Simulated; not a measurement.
# Se4Nb2Na2, r2SCAN with spin-orbit coupling: a self-consistent calculation at fixed positions

Program: an electronic-structure code (development build), plane waves with its own PAW datasets. The cell is a known structure type with other elements put in, at an estimated volume. It was generated, and needn't be a real material.

## Input

Lengths are in Å, energies in eV and positions fractional. Keys for the starting density, mixing and convergence are left out.

```yaml
crystal:
  lattice:
    - [1.765132, 3.057297, 0.0]
    - [-1.765132, 3.057297, 0.0]
    - [0.0, 0.0, 15.22859]
  atoms:
    - { symbol: Se, position: [0.3333, 0.3334, 0.142] }
    - { symbol: Se, position: [0.6666, 0.6667, 0.642] }
    - { symbol: Se, position: [0.3333, 0.3334, 0.358] }
    - { symbol: Se, position: [0.6667, 0.6667, 0.858] }
    - { symbol: Nb, position: [0.0, 0.0, 0.25], spin: 1, spin_axis: [0.0, 0.0, 1.0] }
    - { symbol: Nb, position: [0.0, 0.0, 0.75], spin: 1, spin_axis: [0.0, 0.0, 1.0] }
    - { symbol: Na, position: [0.0, 0.0, 0.0] }
    - { symbol: Na, position: [0.0, 0.0, 0.5] }
kpoints:
  mp_grid: { grid: [6, 6, 2], shift: [0.0, 0.0, 0.0] }
magnetization:
  noncollinear: true
  spin_orbit: true
scf:
  occupations: { method: fermi_dirac, width: 0.0632 }
hamiltonian:
  pseudopotentials: { kind: paw_fr }
  xc: r2scan
basis:
  ecutwfc: 500
```

## Result

- Free energy: -34002.4889 eV per cell, -4250.3111 eV per atom (its zero depends on the PAW datasets)
- Energy extrapolated to zero smearing: -34002.4887 eV per cell
- Valence electrons: 108
- k-points at the start of the run: 42
- Spin: spinor wavefunctions, with every site's spin moment under 0.01 μB

Electrons near each atom are the smooth valence density's integral over a sphere (radii in Å: Se 1.40, Nb 1.40, Na 1.40). The spheres may overlap, only waves up to 11 Å⁻¹ are summed, and the values aren't ionic charges.

| Atom | Electrons |
|---|---|
| Se 1 | 15.27 |
| Se 2 | 15.27 |
| Se 3 | 15.27 |
| Se 4 | 15.27 |
| Nb 5 | 11.35 |
| Nb 6 | 11.35 |
| Na 7 | 8.26 |
| Na 8 | 8.26 |

Long-wave Fourier components of the smooth valence density, as the integral over the cell of the density times exp(-iG·r), in electrons:

| h k l | d, Å | Re | Im |
|---|---|---|---|
| 0 0 2 | 7.614 | -19.1 | 0.00 |
| 0 0 4 | 3.807 | -14.2 | 0.00 |
| 0 1 0 | 3.057 | 5.08 | 0.01 |
| 1 0 0 | 3.057 | 5.08 | 0.00 |
| 1 1 0 | 3.057 | 5.08 | 0.00 |
| 0 1 1 | 2.998 | -29.4 | 0.01 |
| 0 1 -1 | 2.998 | 29.4 | -0.01 |
| 1 0 1 | 2.998 | -29.4 | 0.00 |
| 1 0 -1 | 2.998 | 29.4 | 0.01 |
| 1 1 1 | 2.998 | 29.4 | 0.00 |
| 1 1 -1 | 2.998 | -29.4 | 0.01 |
| 0 1 2 | 2.837 | 4.84 | 0.00 |
| 0 1 -2 | 2.837 | 4.84 | 0.00 |
| 1 0 2 | 2.837 | 4.84 | 0.01 |

This state isn't known to be the ground state.
